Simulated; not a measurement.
# Si4TeP2, LDA: a self-consistent calculation at fixed positions

Program: an electronic-structure code (development build), plane waves with its own PAW datasets. The cell is a known structure type with other elements put in, at an estimated volume. It was generated, and needn't be a real material.

## Input

Lengths are in Å, energies in eV and positions fractional. Keys for the starting density, mixing and convergence are left out.

```yaml
crystal:
  lattice:
    - [2.440367, 4.22684, 0.0]
    - [-2.440367, 4.22684, 0.0]
    - [0.0, -2.81789, 7.73923]
  atoms:
    - { symbol: Si, position: [0.3891, 0.3891, 0.1673] }
    - { symbol: Si, position: [0.6109, 0.6109, 0.8327] }
    - { symbol: Te, position: [0.0, 0.0, 0.0] }
    - { symbol: P, position: [0.0883, 0.0883, 0.2649] }
    - { symbol: P, position: [0.9117, 0.9117, 0.7351] }
    - { symbol: Si, position: [0.208, 0.208, 0.624] }
    - { symbol: Si, position: [0.792, 0.792, 0.376] }
kpoints:
  mp_grid: { grid: [4, 4, 3], shift: [0.5, 0.5, 0.5] }
magnetization:
  spin_polarized: false
scf:
  occupations: { method: fermi_dirac }
  lower_state_search: "off"
hamiltonian:
  pseudopotentials: { kind: paw }
  xc: lda
basis:
  ecutwfc: 420
```

## Result

- Free energy: -10702.8508 eV per cell, -1528.9787 eV per atom (its zero depends on the PAW datasets)
- Energy extrapolated to zero smearing: -10702.7803 eV per cell
- Valence electrons: 42
- k-points at the start of the run: 16
- Spin: not polarised

Electrons near each atom are the smooth valence density's integral over a sphere (radii in Å: Si 1.40, Te 1.40, P 1.39). The spheres may overlap, only waves up to 11 Å⁻¹ are summed, and the values aren't ionic charges.

| Atom | Electrons |
|---|---|
| Si 1 | 2.77 |
| Si 2 | 2.77 |
| Te 3 | 14.86 |
| P 4 | 4.83 |
| P 5 | 4.83 |
| Si 6 | 2.73 |
| Si 7 | 2.73 |

Long-wave Fourier components of the smooth valence density, as its integral over the cell times exp(-iG·r), in electrons:

| h k l | d, Å | Re | Im |
|---|---|---|---|
| 0 0 1 | 7.739 | 12.3 | 0.00 |
| 1 1 -1 | 4.159 | 14.7 | 0.00 |
| 0 1 0 | 4.159 | 14.7 | 0.00 |
| 1 0 0 | 4.159 | 14.7 | 0.00 |
| 1 1 0 | 3.972 | 11.4 | 0.00 |
| 0 1 -1 | 3.972 | 11.4 | 0.00 |
| 1 0 -1 | 3.972 | 11.4 | 0.00 |
| 0 0 2 | 3.870 | 4.26 | 0.00 |
| 0 1 1 | 3.417 | 6.48 | 0.00 |
| 1 0 1 | 3.417 | 6.48 | 0.00 |
| 1 1 -2 | 3.417 | 6.46 | 0.00 |
| 1 1 1 | 3.126 | 10.3 | 0.00 |
| 0 1 -2 | 3.126 | 10.3 | 0.00 |
| 1 0 -2 | 3.126 | 10.3 | 0.00 |

This state isn't known to be the ground state.
